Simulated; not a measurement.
# In2Te4K2, a composed functional: a self-consistent calculation at fixed positions

Program: an electronic-structure code (development build), plane waves with its own PAW datasets. The cell is a slab in vacuum. It was generated, and needn't be a real material.

## Input

Lengths are in Å, energies in eV and positions fractional. Keys for the starting density, mixing and convergence are left out.

```yaml
crystal:
  lattice:
    - [6.850728, 0.0, 0.0]
    - [-3.038448, 6.03156, 0.0]
    - [0.0, 0.0, 20.92451933]
  atoms:
    - { symbol: In, position: [0.326292, 0.850133, 0.59343408] }
    - { symbol: In, position: [0.83372, 0.357327, 0.59079372] }
    - { symbol: Te, position: [0.585585, 0.088963, 0.406222] }
    - { symbol: Te, position: [0.759833, 0.938152, 0.59350724] }
    - { symbol: Te, position: [0.083569, 0.591723, 0.48888229] }
    - { symbol: Te, position: [0.405565, 0.289426, 0.59377801] }
    - { symbol: K, position: [0.092228, 0.108546, 0.44415835] }
    - { symbol: K, position: [0.580344, 0.59133, 0.44439464] }
kpoints:
  mp_grid: { grid: [3, 3, 1], shift: [0.0, 0.0, 0.0] }
magnetization:
  spin_polarized: false
scf:
  occupations: { method: fermi_dirac }
  lower_state_search: "off"
hamiltonian:
  pseudopotentials: { kind: paw }
  xc: { exchange: pbe, correlation: vwn5 }
efield:
  axis: 3
  dipole_correction: true
basis:
  ecutwfc: 420
```

## Result

- Free energy: -42588.2895 eV per cell, -5323.5362 eV per atom (its zero depends on the PAW datasets)
- Energy extrapolated to zero smearing: -42588.1878 eV per cell
- Valence electrons: 108
- k-points at the start of the run: 5
- Spin: not polarised

Electrons near each atom are the smooth valence density's integral over a sphere (radii in Å: In 1.40, Te 1.40, K 1.40). The spheres may overlap, only waves up to 11 Å⁻¹ are summed, and the values aren't ionic charges.

| Atom | Electrons |
|---|---|
| In 1 | 11.45 |
| In 2 | 11.51 |
| Te 3 | 14.08 |
| Te 4 | 14.21 |
| Te 5 | 14.18 |
| Te 6 | 14.18 |
| K 7 | 7.84 |
| K 8 | 7.85 |

Long-wave Fourier components of the smooth valence density, as its integral over the cell times exp(-iG·r), in electrons:

| h k l | d, Å | Re | Im |
|---|---|---|---|
| 0 0 1 | 20.924 | -93.2 | 15.6 |
| 0 0 2 | 10.462 | 55.2 | -23.5 |
| 0 0 3 | 6.975 | -9.65 | 20.1 |
| 1 0 0 | 6.118 | -10.6 | 5.65 |
| 0 1 0 | 6.032 | 8.88 | -8.46 |
| 1 0 1 | 5.872 | 6.96 | -3.34 |
| 1 0 -1 | 5.872 | 6.45 | -3.73 |
| 0 1 1 | 5.796 | -4.83 | 5.29 |
| 0 1 -1 | 5.796 | -5.70 | 6.36 |
| 1 -1 0 | 5.791 | -18.2 | 0.22 |
| 1 -1 1 | 5.581 | 16.0 | 0.82 |
| 1 -1 -1 | 5.581 | 15.5 | -1.19 |
| 1 0 2 | 5.282 | 3.10 | -1.99 |
| 1 0 -2 | 5.282 | 3.32 | -1.76 |

This state isn't known to be the ground state.
